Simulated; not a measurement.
# Mn2GeInO6, a composed functional: a self-consistent calculation at fixed positions

Program: an electronic-structure code (development build), plane waves with its own PAW datasets. The cell is a crystal's, with a point defect. It was generated, and needn't be a real material.

## Input

Lengths are in Å, energies in eV and positions fractional. Keys for the starting density, mixing and convergence are left out.

```yaml
crystal:
  lattice:
    - [5.120269, 0.03214, -0.134633]
    - [-2.532301, 4.450649, 0.015566]
    - [-2.679043, 1.415941, 4.790997]
  atoms:
    - { symbol: Mn, position: [0.354131, 0.625985, 0.085837] }
    - { symbol: Mn, position: [0.620497, 0.358274, 0.906599] }
    - { symbol: Ge, position: [0.154565, 0.843888, 0.473748] }
    - { symbol: In, position: [0.84539, 0.157108, 0.530643] }
    - { symbol: O, position: [0.549158, 0.784779, 0.721311] }
    - { symbol: O, position: [0.209893, 0.051998, 0.722036] }
    - { symbol: O, position: [0.946958, 0.445111, 0.713564] }
    - { symbol: O, position: [0.45252, 0.205844, 0.285701] }
    - { symbol: O, position: [0.79355, 0.95458, 0.277705] }
    - { symbol: O, position: [0.049772, 0.587469, 0.270518] }
kpoints:
  mp_grid: { grid: [4, 4, 4], shift: [0.0, 0.5, 0.5] }
magnetization:
  spin_polarized: false
scf:
  occupations: { method: fermi_dirac, width: 0.046 }
  lower_state_search: "off"
hamiltonian:
  pseudopotentials: { kind: paw }
  xc: { exchange: rpw86, correlation: lda }
basis:
  ecutwfc: 420
```

## Result

- Free energy: -21441.6059 eV per cell, -2144.1606 eV per atom (its zero depends on the PAW datasets)
- Energy extrapolated to zero smearing: -21441.5354 eV per cell
- Valence electrons: 93
- k-points at the start of the run: 32
- Spin: not polarised

Electrons near each atom are the smooth valence density's integral over a sphere (radii in Å: Mn 1.40, Ge 1.40, In 1.40, O 0.95). The spheres may overlap, only waves up to 11 Å⁻¹ are summed, and the values aren't ionic charges.

| Atom | Electrons |
|---|---|
| Mn 1 | 14.13 |
| Mn 2 | 14.23 |
| Ge 3 | 14.28 |
| In 4 | 13.01 |
| O 5 | 5.79 |
| O 6 | 5.86 |
| O 7 | 5.80 |
| O 8 | 5.82 |
| O 9 | 5.82 |
| O 10 | 5.77 |

Long-wave Fourier components of the smooth valence density, as its integral over the cell times exp(-iG·r), in electrons:

| h k l | d, Å | Re | Im |
|---|---|---|---|
| 0 0 1 | 4.735 | -5.89 | 0.46 |
| 0 1 0 | 4.288 | -1.58 | 1.33 |
| 1 -1 -1 | 4.259 | -0.48 | 1.41 |
| 1 0 0 | 4.187 | -1.88 | -2.48 |
| 1 0 -1 | 3.880 | -15.8 | 1.33 |
| 0 1 1 | 3.742 | -14.3 | -2.12 |
| 1 -1 0 | 3.694 | -13.6 | -2.77 |
| 1 -1 -2 | 2.815 | -27.7 | -1.40 |
| 0 1 -1 | 2.811 | -28.8 | -1.20 |
| 1 0 1 | 2.703 | -26.9 | -0.63 |
| 1 1 0 | 2.586 | 23.6 | 2.86 |
| 1 -2 -1 | 2.560 | 22.2 | -1.53 |
| 2 -1 -1 | 2.557 | 21.9 | 2.05 |
| 1 0 -2 | 2.462 | 9.43 | -0.87 |

This state isn't known to be the ground state.
